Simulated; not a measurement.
# F6Rb2SrCr, a composed functional: a self-consistent calculation at fixed positions

Program: an electronic-structure code (development build), plane waves with its own PAW datasets. The cell is a known structure type with other elements put in, at an estimated volume. It was generated, and needn't be a real material.

## Input

Lengths are in Å, energies in eV and positions fractional. Keys for the starting density, mixing and convergence are left out.

```yaml
crystal:
  lattice:
    - [0.0, 4.38651534, 4.38651534]
    - [4.38651534, 0.0, 4.38651534]
    - [4.38651534, 4.38651534, 0.0]
  atoms:
    - { symbol: F, position: [0.78, 0.22, 0.22] }
    - { symbol: F, position: [0.22, 0.78, 0.22] }
    - { symbol: F, position: [0.22, 0.78, 0.78] }
    - { symbol: F, position: [0.78, 0.22, 0.78] }
    - { symbol: F, position: [0.22, 0.22, 0.78] }
    - { symbol: F, position: [0.78, 0.78, 0.22] }
    - { symbol: Rb, position: [0.25, 0.25, 0.25] }
    - { symbol: Rb, position: [0.75, 0.75, 0.75] }
    - { symbol: Sr, position: [0.5, 0.5, 0.5] }
    - { symbol: Cr, position: [0.0, 0.0, 0.0] }
kpoints:
  mp_grid: { grid: [4, 4, 4], shift: [0.0, 0.0, 0.0] }
magnetization:
  spin_polarized: false
scf:
  occupations: { method: gaussian, width: 0.031 }
  lower_state_search: "off"
hamiltonian:
  pseudopotentials: { kind: paw }
  xc: { exchange: r2scan, correlation: pbesol }
basis:
  ecutwfc: 500
```

## Result

- Free energy: -18397.2643 eV per cell, -1839.7264 eV per atom (its zero depends on the PAW datasets)
- Energy extrapolated to zero smearing: -18397.2543 eV per cell
- Valence electrons: 84
- k-points at the start of the run: 8
- Spin: not polarised

Electrons near each atom are the smooth valence density's integral over a sphere (radii in Å: F 0.96, Rb 1.40, Sr 1.40, Cr 1.40). The spheres may overlap, only waves up to 11 Å⁻¹ are summed, and the values aren't ionic charges.

| Atom | Electrons |
|---|---|
| F 1 | 6.78 |
| F 2 | 6.78 |
| F 3 | 6.78 |
| F 4 | 6.78 |
| F 5 | 6.78 |
| F 6 | 6.78 |
| Rb 7 | 7.46 |
| Rb 8 | 7.46 |
| Sr 9 | 8.06 |
| Cr 10 | 14.36 |

Long-wave Fourier components of the smooth valence density, as its integral over the cell times exp(-iG·r), in electrons:

| h k l | d, Å | Re | Im |
|---|---|---|---|
| 0 0 1 | 5.065 | 12.1 | 0.00 |
| 0 1 0 | 5.065 | 12.1 | 0.00 |
| 1 0 0 | 5.065 | 12.1 | 0.00 |
| 1 1 1 | 5.065 | 12.1 | 0.00 |
| 0 1 1 | 4.386 | 19.5 | 0.00 |
| 1 0 1 | 4.386 | 19.5 | 0.00 |
| 1 1 0 | 4.386 | 19.5 | 0.00 |
| 0 1 -1 | 3.102 | 13.4 | 0.00 |
| 1 0 -1 | 3.102 | 13.4 | 0.00 |
| 1 1 2 | 3.102 | 13.4 | 0.00 |
| 1 2 1 | 3.102 | 13.4 | 0.00 |
| 1 -1 0 | 3.102 | 13.4 | 0.00 |
| 2 1 1 | 3.102 | 13.4 | 0.00 |
| 0 1 2 | 2.645 | 2.98 | 0.00 |

This state isn't known to be the ground state.
